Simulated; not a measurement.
# Tl2O3, r2SCAN: a self-consistent calculation at fixed positions

Program: an electronic-structure code (development build), plane waves with its own PAW datasets. The cell is a known structure type with other elements put in, then strained and with its atoms displaced. It was generated, and needn't be a real material.

## Input

Lengths are in Å, energies in eV and positions fractional. Keys for the starting density, mixing and convergence are left out.

```yaml
crystal:
  lattice:
    - [3.743107, 0.012478, -0.055207]
    - [-1.860747, 3.296522, 0.091669]
    - [-0.086405, 0.11578, 5.95537]
  atoms:
    - { symbol: Tl, position: [0.326406, 0.636502, 0.247987] }
    - { symbol: Tl, position: [0.658295, 0.324184, 0.746656] }
    - { symbol: O, position: [0.269716, 0.255295, 0.011103] }
    - { symbol: O, position: [0.718386, 0.980696, 0.992747] }
    - { symbol: O, position: [0.990366, 0.764622, 0.994563] }
kpoints:
  mp_grid: { grid: [6, 5, 3], shift: [0.0, 0.0, 0.0] }
magnetization:
  spin_polarized: false
scf:
  occupations: { method: fermi_dirac }
  lower_state_search: "off"
hamiltonian:
  pseudopotentials: { kind: paw }
  xc: r2scan
basis:
  ecutwfc: 500
```

## Result

- Free energy: -24609.3935 eV per cell, -4921.8787 eV per atom (its zero depends on the PAW datasets)
- Energy extrapolated to zero smearing: -24609.3626 eV per cell
- Valence electrons: 44
- k-points at the start of the run: 46
- Spin: not polarised

Electrons near each atom are the smooth valence density's integral over a sphere (radii in Å: Tl 1.40, O 0.95). The spheres may overlap, only waves up to 11 Å⁻¹ are summed, and the values aren't ionic charges.

| Atom | Electrons |
|---|---|
| Tl 1 | 11.66 |
| Tl 2 | 11.64 |
| O 3 | 5.75 |
| O 4 | 5.77 |
| O 5 | 5.69 |

Long-wave Fourier components of the smooth valence density, as the integral over the cell of the density times exp(-iG·r), in electrons:

| h k l | d, Å | Re | Im |
|---|---|---|---|
| 0 0 1 | 5.950 | 16.3 | 0.05 |
| 0 1 0 | 3.301 | -3.73 | -0.63 |
| 1 0 0 | 3.266 | -4.68 | -0.17 |
| 1 -1 0 | 3.245 | -1.80 | 0.20 |
| 0 0 2 | 2.975 | -0.68 | -0.38 |
| 0 1 1 | 2.935 | 15.2 | 2.18 |
| 1 -1 -1 | 2.904 | -7.36 | 1.11 |
| 1 0 -1 | 2.871 | 14.8 | 0.40 |
| 1 0 1 | 2.855 | -9.03 | -0.41 |
| 0 1 -1 | 2.840 | -5.88 | -0.95 |
| 1 -1 1 | 2.797 | 15.9 | -1.21 |
| 0 1 2 | 2.254 | 7.74 | 1.46 |
| 1 -1 -2 | 2.243 | 7.96 | -0.20 |
| 1 0 -2 | 2.206 | 7.34 | 0.01 |

This state isn't known to be the ground state.
